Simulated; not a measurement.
# As8Pr4Ag4P, revPBE: a self-consistent calculation at fixed positions

Program: an electronic-structure code (development build), plane waves with its own PAW datasets. The cell is a crystal's, with a point defect. It was generated, and needn't be a real material.

## Input

Lengths are in Å, energies in eV and positions fractional. Keys for the starting density, mixing and convergence are left out.

```yaml
crystal:
  lattice:
    - [22.045469, -0.046197, -0.060089]
    - [-0.008805, 4.197654, -0.032979]
    - [-0.011629, -0.033484, 4.290888]
  atoms:
    - { symbol: As, position: [0.0009, 0.272621, 0.191211] }
    - { symbol: As, position: [0.497872, 0.757482, 0.69333] }
    - { symbol: As, position: [0.505659, 0.241871, 0.313211] }
    - { symbol: As, position: [0.002004, 0.782903, 0.765551] }
    - { symbol: Pr, position: [0.116217, 0.234947, 0.714324] }
    - { symbol: Pr, position: [0.386524, 0.72655, 0.192725] }
    - { symbol: Pr, position: [0.610197, 0.258459, 0.773907] }
    - { symbol: Pr, position: [0.885093, 0.762768, 0.312922] }
    - { symbol: Ag, position: [0.248782, 0.275511, 0.248933] }
    - { symbol: Ag, position: [0.252682, 0.759927, 0.740409] }
    - { symbol: Ag, position: [0.750692, 0.271907, 0.28032] }
    - { symbol: Ag, position: [0.745983, 0.732539, 0.767879] }
    - { symbol: As, position: [0.339299, 0.24853, 0.720046] }
    - { symbol: As, position: [0.162418, 0.764359, 0.251038] }
    - { symbol: As, position: [0.839483, 0.245025, 0.764561] }
    - { symbol: As, position: [0.661412, 0.718749, 0.28751] }
    - { symbol: P, position: [0.569365, 0.779087, 0.297635] }
kpoints:
  mp_grid: { grid: [1, 4, 4], shift: [0.5, 0.5, 0.5] }
magnetization:
  spin_polarized: false
scf:
  occupations: { method: fermi_dirac, width: 0.0587 }
  lower_state_search: "off"
hamiltonian:
  pseudopotentials: { kind: paw }
  xc: revpbe
total_charge: 1
basis:
  ecutwfc: 420
```

## Result

- Free energy: -97809.8013 eV per cell, -5753.5177 eV per atom (its zero depends on the PAW datasets)
- Energy extrapolated to zero smearing: -97809.3782 eV per cell
- Valence electrons: 252
- k-points at the start of the run: 8
- Spin: not polarised

Electrons near each atom are the smooth valence density's integral over a sphere (radii in Å: As 1.40, Pr 1.40, Ag 1.40, P 1.39). The spheres may overlap, only waves up to 11 Å⁻¹ are summed, and the values aren't ionic charges.

| Atom | Electrons |
|---|---|
| As 1 | 13.78 |
| As 2 | 14.08 |
| As 3 | 14.07 |
| As 4 | 13.80 |
| Pr 5 | 10.29 |
| Pr 6 | 10.31 |
| Pr 7 | 10.42 |
| Pr 8 | 10.29 |
| Ag 9 | 17.96 |
| Ag 10 | 17.95 |
| Ag 11 | 17.96 |
| Ag 12 | 17.96 |
| As 13 | 13.97 |
| As 14 | 13.96 |
| As 15 | 13.94 |
| As 16 | 14.40 |
| P 17 | 5.13 |

Long-wave Fourier components of the smooth valence density, as its integral over the cell times exp(-iG·r), in electrons:

| h k l | d, Å | Re | Im |
|---|---|---|---|
| 1 0 0 | 22.045 | -5.43 | 1.78 |
| 2 0 0 | 11.023 | -31.3 | -4.86 |
| 3 0 0 | 7.348 | -0.72 | 5.07 |
| 4 0 0 | 5.511 | 48.5 | -4.96 |
| 5 0 0 | 4.409 | 0.78 | 3.74 |
| 0 0 1 | 4.290 | -11.2 | -0.70 |
| 1 0 -1 | 4.216 | 10.3 | -4.36 |
| 1 0 1 | 4.207 | 12.7 | -0.28 |
| 0 1 0 | 4.197 | -3.73 | 2.54 |
| 1 -1 0 | 4.126 | 3.79 | -1.10 |
| 1 1 0 | 4.120 | 2.85 | -7.51 |
| 2 0 -1 | 4.006 | 15.4 | 2.73 |
| 2 0 1 | 3.991 | -15.5 | 2.18 |
| 2 -1 0 | 3.928 | -5.55 | -0.64 |

This state isn't known to be the ground state.
